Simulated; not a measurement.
# Si4Ru4Er2, a composed functional: a self-consistent calculation at fixed positions

Program: an electronic-structure code (development build), plane waves with its own PAW datasets. The cell is a slab in vacuum. It was generated, and needn't be a real material.

## Input

Lengths are in Å, energies in eV and positions fractional. Keys for the starting density, mixing and convergence are left out.

```yaml
crystal:
  lattice:
    - [4.011718, 0.0, 0.0]
    - [-2.003848, -5.068285, 0.0]
    - [0.0, 0.0, 19.977769]
  atoms:
    - { symbol: Si, position: [0.388996, 0.780981, 0.024115] }
    - { symbol: Si, position: [0.5488, 0.083374, 0.202283] }
    - { symbol: Si, position: [0.763111, 0.509537, 0.162841] }
    - { symbol: Si, position: [0.950499, 0.826899, 0.33982] }
    - { symbol: Ru, position: [0.357448, 0.713598, 0.137746] }
    - { symbol: Ru, position: [0.544322, 0.043162, 0.31731] }
    - { symbol: Ru, position: [0.759576, 0.574028, 0.050548] }
    - { symbol: Ru, position: [0.940973, 0.874588, 0.228721] }
    - { symbol: Er, position: [0.065509, 0.147675, 0.095748] }
    - { symbol: Er, position: [0.239997, 0.443281, 0.282105] }
kpoints:
  mp_grid: { grid: [5, 4, 1], shift: [0.5, 0.0, 0.0] }
magnetization:
  spin_polarized: false
scf:
  occupations: { method: fermi_dirac }
  lower_state_search: standard
hamiltonian:
  pseudopotentials: { kind: paw }
  xc: { exchange: r2scan, correlation: pbe }
basis:
  ecutwfc: 500
```

## Result

- Free energy: -50307.4148 eV per cell, -5030.7415 eV per atom (its zero depends on the PAW datasets)
- Energy extrapolated to zero smearing: -50306.9920 eV per cell
- Valence electrons: 124
- k-points at the start of the run: 11
- Spin: not polarised

Electrons near each atom are the smooth valence density's integral over a sphere (radii in Å: Si 1.40, Ru 1.40, Er 1.40). The spheres may overlap, only waves up to 11 Å⁻¹ are summed, and the values aren't ionic charges.

| Atom | Electrons |
|---|---|
| Si 1 | 3.76 |
| Si 2 | 4.44 |
| Si 3 | 4.51 |
| Si 4 | 3.83 |
| Ru 5 | 15.81 |
| Ru 6 | 15.47 |
| Ru 7 | 15.49 |
| Ru 8 | 15.81 |
| Er 9 | 20.02 |
| Er 10 | 19.99 |

Long-wave Fourier components of the smooth valence density, as its integral over the cell times exp(-iG·r), in electrons:

| h k l | d, Å | Re | Im |
|---|---|---|---|
| 0 0 1 | 19.978 | 39.4 | -91.5 |
| 0 0 2 | 9.989 | -29.4 | -31.1 |
| 0 0 3 | 6.659 | 10.9 | -4.59 |
| 0 1 0 | 5.068 | 2.48 | 7.38 |
| 0 0 4 | 4.994 | 0.13 | -39.4 |
| 0 1 1 | 4.913 | -1.03 | 1.53 |
| 0 1 -1 | 4.913 | -9.71 | 12.0 |
| 0 1 2 | 4.520 | 1.03 | 0.66 |
| 0 1 -2 | 4.520 | -14.9 | -2.70 |
| 0 1 3 | 4.033 | -8.55 | -9.77 |
| 0 1 -3 | 4.033 | -2.62 | -8.65 |
| 0 0 5 | 3.996 | -35.4 | -13.3 |
| 1 0 0 | 3.731 | 8.01 | -11.4 |
| 1 -1 0 | 3.730 | 13.6 | 15.4 |

This state isn't known to be the ground state.
